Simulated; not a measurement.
# Ge4Ru2Pr4, r2SCAN: a self-consistent calculation at fixed positions

Program: an electronic-structure code (development build), plane waves with its own PAW datasets. The cell is a known structure type with other elements put in, at an estimated volume. It was generated, and needn't be a real material.

## Input

Lengths are in Å, energies in eV and positions fractional. Keys for the starting density, mixing and convergence are left out.

```yaml
crystal:
  lattice:
    - [0.0, 4.33589246, 0.0]
    - [5.47023667, -2.16794623, 0.0]
    - [-0.54913978, 2.16794623, -9.08923627]
  atoms:
    - { symbol: Ge, position: [0.1442, 0.2288, 0.9404] }
    - { symbol: Ge, position: [0.8558, 0.7712, 0.0596] }
    - { symbol: Ru, position: [0.7728, 0.4146, 0.869] }
    - { symbol: Ru, position: [0.2272, 0.5854, 0.131] }
    - { symbol: Pr, position: [0.3138, 0.242, 0.6144] }
    - { symbol: Pr, position: [0.6862, 0.758, 0.3856] }
    - { symbol: Pr, position: [0.5027, 0.8313, 0.8259] }
    - { symbol: Pr, position: [0.4973, 0.1687, 0.1741] }
    - { symbol: Ge, position: [0.0056, 0.639, 0.6278] }
    - { symbol: Ge, position: [0.9944, 0.361, 0.3722] }
kpoints:
  mp_grid: { grid: [5, 4, 2], shift: [0.5, 0.0, 0.0] }
magnetization:
  spin_polarized: false
scf:
  occupations: { method: fermi_dirac }
  lower_state_search: standard
hamiltonian:
  pseudopotentials: { kind: paw }
  xc: r2scan
basis:
  ecutwfc: 500
```

## Result

- Free energy: -56790.4632 eV per cell, -5679.0463 eV per atom (its zero depends on the PAW datasets)
- Energy extrapolated to zero smearing: -56789.8914 eV per cell
- Valence electrons: 140
- k-points at the start of the run: 22
- Spin: not polarised

Electrons near each atom are the smooth valence density's integral over a sphere (radii in Å: Ge 1.40, Ru 1.40, Pr 1.40). The spheres may overlap, only waves up to 11 Å⁻¹ are summed, and the values aren't ionic charges.

| Atom | Electrons |
|---|---|
| Ge 1 | 13.28 |
| Ge 2 | 13.28 |
| Ru 3 | 15.24 |
| Ru 4 | 15.24 |
| Pr 5 | 10.43 |
| Pr 6 | 10.43 |
| Pr 7 | 10.46 |
| Pr 8 | 10.46 |
| Ge 9 | 13.14 |
| Ge 10 | 13.14 |

Long-wave Fourier components of the smooth valence density, as its integral over the cell times exp(-iG·r), in electrons:

| h k l | d, Å | Re | Im |
|---|---|---|---|
| 0 0 1 | 9.089 | 20.0 | 0.00 |
| 0 1 0 | 5.460 | -25.6 | 0.00 |
| 0 1 -1 | 4.810 | -1.38 | 0.00 |
| 0 1 1 | 4.561 | 4.88 | 0.00 |
| 0 0 2 | 4.545 | 6.47 | 0.00 |
| 1 0 0 | 3.953 | 18.0 | 0.00 |
| 1 -1 1 | 3.953 | 18.0 | 0.00 |
| 1 0 1 | 3.916 | -4.17 | 0.00 |
| 1 -1 0 | 3.916 | -4.17 | 0.00 |
| 0 1 -2 | 3.602 | -18.4 | 0.00 |
| 0 1 2 | 3.394 | 19.0 | 0.00 |
| 1 0 -1 | 3.390 | -1.23 | 0.00 |
| 1 -1 2 | 3.390 | -1.23 | 0.00 |
| 1 0 2 | 3.322 | -7.48 | 0.00 |

This state isn't known to be the ground state.
